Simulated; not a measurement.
# Zr4O4S4, r2SCAN: a self-consistent calculation at fixed positions

Program: an electronic-structure code (development build), plane waves with its own PAW datasets. The cell matches entry 9009070 of the Crystallography Open Database, at 0.997 times its volume per atom.

## Input

Lengths are in Å, energies in eV and positions fractional. Keys for the starting density, mixing and convergence are left out.

```yaml
crystal:
  lattice:
    - [5.690872, 0.0, 0.0]
    - [0.0, 5.690872, 0.0]
    - [0.0, 0.0, 5.690872]
  atoms:
    - { symbol: Zr, position: [0.307, 0.307, 0.307] }
    - { symbol: Zr, position: [0.193, 0.693, 0.807] }
    - { symbol: Zr, position: [0.807, 0.193, 0.693] }
    - { symbol: Zr, position: [0.693, 0.807, 0.193] }
    - { symbol: O, position: [0.928, 0.928, 0.928] }
    - { symbol: O, position: [0.572, 0.072, 0.428] }
    - { symbol: O, position: [0.428, 0.572, 0.072] }
    - { symbol: O, position: [0.072, 0.428, 0.572] }
    - { symbol: S, position: [0.572, 0.572, 0.572] }
    - { symbol: S, position: [0.928, 0.428, 0.072] }
    - { symbol: S, position: [0.072, 0.928, 0.428] }
    - { symbol: S, position: [0.428, 0.072, 0.928] }
kpoints:
  mp_grid: { grid: [3, 3, 3], shift: [0.5, 0.5, 0.5] }
magnetization:
  spin_polarized: false
scf:
  occupations: { method: fermi_dirac }
  lower_state_search: "off"
hamiltonian:
  pseudopotentials: { kind: paw }
  xc: r2scan
basis:
  ecutwfc: 500
```

## Result

- Free energy: -22700.1496 eV per cell, -1891.6791 eV per atom (its zero depends on the PAW datasets)
- Energy extrapolated to zero smearing: -22700.1496 eV per cell
- Valence electrons: 96
- k-points at the start of the run: 4
- Spin: not polarised

Electrons near each atom are the smooth valence density's integral over a sphere (radii in Å: Zr 1.40, O 0.95, S 1.32). The spheres may overlap, only waves up to 11 Å⁻¹ are summed, and the values aren't ionic charges.

| Atom | Electrons |
|---|---|
| Zr 1 | 10.07 |
| Zr 2 | 10.07 |
| Zr 3 | 10.07 |
| Zr 4 | 10.07 |
| O 5 | 5.78 |
| O 6 | 5.78 |
| O 7 | 5.78 |
| O 8 | 5.78 |
| S 9 | 5.56 |
| S 10 | 5.56 |
| S 11 | 5.56 |
| S 12 | 5.56 |

Long-wave Fourier components of the smooth valence density, as its integral over the cell times exp(-iG·r), in electrons:

| h k l | d, Å | Re | Im |
|---|---|---|---|
| 0 1 1 | 4.024 | 0.00 | 12.0 |
| 0 1 -1 | 4.024 | 0.00 | 12.0 |
| 1 0 1 | 4.024 | 0.00 | 12.0 |
| 1 0 -1 | 4.024 | 0.00 | -12.0 |
| 1 1 0 | 4.024 | 0.00 | 12.0 |
| 1 -1 0 | 4.024 | 0.00 | 12.0 |
| 1 1 1 | 3.286 | 3.66 | 18.4 |
| 1 1 -1 | 3.286 | 3.66 | -18.4 |
| 1 -1 1 | 3.286 | 3.66 | -18.4 |
| 1 -1 -1 | 3.286 | 3.66 | 18.4 |
| 0 0 2 | 2.845 | 0.51 | 0.00 |
| 0 2 0 | 2.845 | 0.51 | 0.00 |
| 2 0 0 | 2.845 | 0.51 | 0.00 |
| 0 1 2 | 2.545 | 0.00 | 12.4 |

This state isn't known to be the ground state.
